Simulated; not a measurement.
# Cu2Ir2S4, r2SCAN: a self-consistent calculation at fixed positions

Program: an electronic-structure code (development build), plane waves with its own PAW datasets. The cell is a known structure type with other elements put in, then strained and with its atoms displaced. It was generated, and needn't be a real material.

## Input

Lengths are in Å, energies in eV and positions fractional. Keys for the starting density, mixing and convergence are left out.

```yaml
crystal:
  lattice:
    - [0.004951, 5.297445, 0.077543]
    - [5.28326, 0.004951, 0.010185]
    - [2.634096, 2.574987, -5.04271]
  atoms:
    - { symbol: Cu, position: [0.007475, 0.007311, 0.985166] }
    - { symbol: Cu, position: [0.71728, 0.226371, 0.515811] }
    - { symbol: Ir, position: [0.483774, 0.501393, 0.999239] }
    - { symbol: Ir, position: [0.232234, 0.719304, 0.526564] }
    - { symbol: S, position: [0.388137, 0.413509, 0.740683] }
    - { symbol: S, position: [0.620733, 0.136716, 0.250633] }
    - { symbol: S, position: [0.876388, 0.856078, 0.733995] }
    - { symbol: S, position: [0.139515, 0.609901, 0.259295] }
kpoints:
  mp_grid: { grid: [4, 4, 4], shift: [0.5, 0.0, 0.0] }
magnetization:
  spin_polarized: false
scf:
  occupations: { method: gaussian, width: 0.2675 }
  lower_state_search: "off"
hamiltonian:
  pseudopotentials: { kind: paw }
  xc: r2scan
basis:
  ecutwfc: 500
```

## Result

- Free energy: -40783.4316 eV per cell, -5097.9289 eV per atom (its zero depends on the PAW datasets)
- Energy extrapolated to zero smearing: -40783.3447 eV per cell
- Valence electrons: 96
- k-points at the start of the run: 32
- Spin: not polarised

Electrons near each atom are the smooth valence density's integral over a sphere (radii in Å: Cu 1.40, Ir 1.40, S 1.32). The spheres may overlap, only waves up to 11 Å⁻¹ are summed, and the values aren't ionic charges.

| Atom | Electrons |
|---|---|
| Cu 1 | 18.51 |
| Cu 2 | 18.86 |
| Ir 3 | 16.54 |
| Ir 4 | 16.60 |
| S 5 | 6.24 |
| S 6 | 5.64 |
| S 7 | 5.83 |
| S 8 | 5.80 |

Long-wave Fourier components of the smooth valence density, as its integral over the cell times exp(-iG·r), in electrons:

| h k l | d, Å | Re | Im |
|---|---|---|---|
| 0 0 1 | 5.085 | -0.78 | 5.62 |
| 1 0 0 | 4.755 | 0.92 | 0.84 |
| 0 1 0 | 4.696 | 1.82 | -3.49 |
| 0 1 1 | 4.681 | 1.40 | 3.36 |
| 1 0 1 | 4.641 | 5.21 | -3.79 |
| 1 1 1 | 3.744 | 0.77 | -4.64 |
| 1 -1 0 | 3.737 | -0.04 | 1.79 |
| 1 1 0 | 3.049 | 48.7 | 18.2 |
| 1 -1 -1 | 3.038 | 48.6 | -7.61 |
| 1 -1 1 | 2.985 | 48.3 | 9.50 |
| 1 1 2 | 2.981 | 48.3 | -5.62 |
| 1 0 -1 | 2.894 | 6.47 | -7.47 |
| 0 1 -1 | 2.858 | 5.57 | 3.26 |
| 0 1 2 | 2.848 | 6.25 | -3.51 |

This state isn't known to be the ground state.
